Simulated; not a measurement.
# F12Bi2AgC, a composed functional: a self-consistent calculation at fixed positions

Program: an electronic-structure code (development build), plane waves with its own PAW datasets. The cell is a crystal's, with a point defect. It was generated, and needn't be a real material.

## Input

Lengths are in Å, energies in eV and positions fractional. Keys for the starting density, mixing and convergence are left out.

```yaml
crystal:
  lattice:
    - [5.273681, -0.009813, 0.01419]
    - [2.366299, 5.105439, 0.008029]
    - [0.187777, 2.317609, 8.732736]
  atoms:
    - { symbol: F, position: [0.337036, 0.25858, 0.248596] }
    - { symbol: F, position: [0.7271, 0.707571, 0.752252] }
    - { symbol: F, position: [0.140359, 0.820586, 0.291825] }
    - { symbol: F, position: [0.828692, 0.253483, 0.729123] }
    - { symbol: F, position: [0.676083, 0.767473, 0.117774] }
    - { symbol: F, position: [0.273088, 0.3168, 0.851717] }
    - { symbol: F, position: [0.80197, 0.253557, 0.373799] }
    - { symbol: F, position: [0.242421, 0.705848, 0.633144] }
    - { symbol: Bi, position: [0.727629, 0.012973, 0.223936] }
    - { symbol: Bi, position: [0.275839, 0.003452, 0.787286] }
    - { symbol: F, position: [0.702537, 0.759444, 0.413632] }
    - { symbol: F, position: [0.32069, 0.256102, 0.586704] }
    - { symbol: F, position: [0.717222, 0.279386, 0.031156] }
    - { symbol: F, position: [0.211805, 0.743247, 0.944218] }
    - { symbol: Ag, position: [0.47838, 0.538109, 0.504094] }
    - { symbol: C, position: [0.99827, 0.473331, 0.064853] }
kpoints:
  mp_grid: { grid: [4, 4, 2], shift: [0.0, 0.5, 0.5] }
magnetization:
  spin_polarized: false
scf:
  occupations: { method: fermi_dirac, width: 0.1206 }
  lower_state_search: "off"
hamiltonian:
  pseudopotentials: { kind: paw }
  xc:
    exchange: { pbe: { weight: 1.0, kappa: 0.852, mu: 0.1485 } }
    correlation: { pbe: { weight: 1.0, beta: 0.0569 } }
total_charge: 1
basis:
  ecutwfc: 420
```

## Result

- Free energy: -41958.3945 eV per cell, -2622.3997 eV per atom (its zero depends on the PAW datasets)
- Energy extrapolated to zero smearing: -41958.2461 eV per cell
- Valence electrons: 136
- k-points at the start of the run: 16
- Spin: not polarised

Electrons near each atom are the smooth valence density's integral over a sphere (radii in Å: F 0.96, Bi 1.40, Ag 1.40, C 1.06). The spheres may overlap, only waves up to 11 Å⁻¹ are summed, and the values aren't ionic charges.

| Atom | Electrons |
|---|---|
| F 1 | 6.64 |
| F 2 | 6.50 |
| F 3 | 6.66 |
| F 4 | 6.59 |
| F 5 | 6.66 |
| F 6 | 6.64 |
| F 7 | 6.58 |
| F 8 | 6.68 |
| Bi 9 | 13.26 |
| Bi 10 | 12.93 |
| F 11 | 6.71 |
| F 12 | 6.66 |
| F 13 | 6.62 |
| F 14 | 6.68 |
| Ag 15 | 18.18 |
| C 16 | 2.65 |

Long-wave Fourier components of the smooth valence density, as its integral over the cell times exp(-iG·r), in electrons:

| h k l | d, Å | Re | Im |
|---|---|---|---|
| 0 0 1 | 8.731 | -10.7 | 1.33 |
| 0 1 0 | 4.938 | -0.68 | 1.55 |
| 0 1 1 | 4.867 | 16.4 | -11.1 |
| 1 0 0 | 4.770 | -18.8 | -0.99 |
| 1 1 0 | 4.528 | 12.1 | 1.95 |
| 0 0 2 | 4.366 | -11.8 | 1.79 |
| 1 0 -1 | 4.353 | -10.1 | 2.28 |
| 1 1 1 | 4.292 | 6.19 | 1.62 |
| 1 0 1 | 4.037 | 38.6 | 2.41 |
| 0 1 -1 | 3.891 | 12.1 | 3.92 |
| 1 1 -1 | 3.793 | -31.9 | 1.55 |
| 0 1 2 | 3.789 | -31.8 | 10.3 |
| 1 1 2 | 3.410 | 25.5 | 2.49 |
| 1 0 -2 | 3.374 | -18.8 | -5.95 |

This state isn't known to be the ground state.
